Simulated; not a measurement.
# Si6V3, PBE: a self-consistent calculation at fixed positions

Program: an electronic-structure code (development build), plane waves with its own PAW datasets. The cell is strained, with displaced atoms. It was generated, and needn't be a real material.

## Input

Lengths are in Å, energies in eV and positions fractional. Keys for the starting density, mixing and convergence are left out.

```yaml
crystal:
  lattice:
    - [4.60003, 0.004695, 0.013816]
    - [-2.295949, 3.951719, -0.013137]
    - [0.01926, -0.010026, 6.440391]
  atoms:
    - { symbol: Si, position: [0.11667, 0.300411, 0.96466] }
    - { symbol: Si, position: [0.839434, 0.169121, 0.668759] }
    - { symbol: Si, position: [0.69804, 0.833376, 0.343149] }
    - { symbol: Si, position: [0.834374, 0.690046, 0.960191] }
    - { symbol: Si, position: [0.15203, 0.861616, 0.656048] }
    - { symbol: Si, position: [0.311622, 0.123117, 0.363644] }
    - { symbol: V, position: [0.45264, 0.980768, 0.992554] }
    - { symbol: V, position: [0.497298, 0.486037, 0.695828] }
    - { symbol: V, position: [0.962593, 0.482658, 0.298603] }
kpoints:
  mp_grid: { grid: [5, 5, 3], shift: [0.5, 0.5, 0.0] }
magnetization:
  spin_polarized: false
scf:
  occupations: { method: fermi_dirac }
  lower_state_search: "off"
hamiltonian:
  pseudopotentials: { kind: paw }
  xc: pbe
basis:
  ecutwfc: 420
```

## Result

- Free energy: -12553.7834 eV per cell, -1394.8648 eV per atom (its zero depends on the PAW datasets)
- Energy extrapolated to zero smearing: -12553.7197 eV per cell
- Valence electrons: 63
- k-points at the start of the run: 38
- Spin: not polarised

Electrons near each atom are the smooth valence density's integral over a sphere (radii in Å: Si 1.40, V 1.40). The spheres may overlap, only waves up to 11 Å⁻¹ are summed, and the values aren't ionic charges.

| Atom | Electrons |
|---|---|
| Si 1 | 3.98 |
| Si 2 | 3.88 |
| Si 3 | 3.62 |
| Si 4 | 4.04 |
| Si 5 | 4.04 |
| Si 6 | 3.80 |
| V 7 | 12.49 |
| V 8 | 12.86 |
| V 9 | 12.44 |

Long-wave Fourier components of the smooth valence density, as its integral over the cell times exp(-iG·r), in electrons:

| h k l | d, Å | Re | Im |
|---|---|---|---|
| 0 0 1 | 6.440 | 3.38 | 2.21 |
| 1 0 0 | 3.980 | -6.52 | -0.30 |
| 1 -1 0 | 3.973 | -7.04 | -4.05 |
| 0 1 0 | 3.954 | -6.69 | -0.69 |
| 1 -1 1 | 3.391 | -8.64 | 14.7 |
| 1 0 1 | 3.391 | -4.49 | -17.7 |
| 1 0 -1 | 3.380 | -8.99 | 12.1 |
| 0 1 -1 | 3.374 | 11.6 | 1.35 |
| 1 -1 -1 | 3.371 | -7.66 | -15.4 |
| 0 1 1 | 3.365 | 12.0 | 1.84 |
| 0 0 2 | 3.220 | -4.93 | 1.75 |
| 1 -1 2 | 2.510 | -5.95 | -8.32 |
| 1 0 2 | 2.508 | -7.47 | 3.75 |
| 0 1 -2 | 2.501 | 18.0 | 0.93 |

This state isn't known to be the ground state.
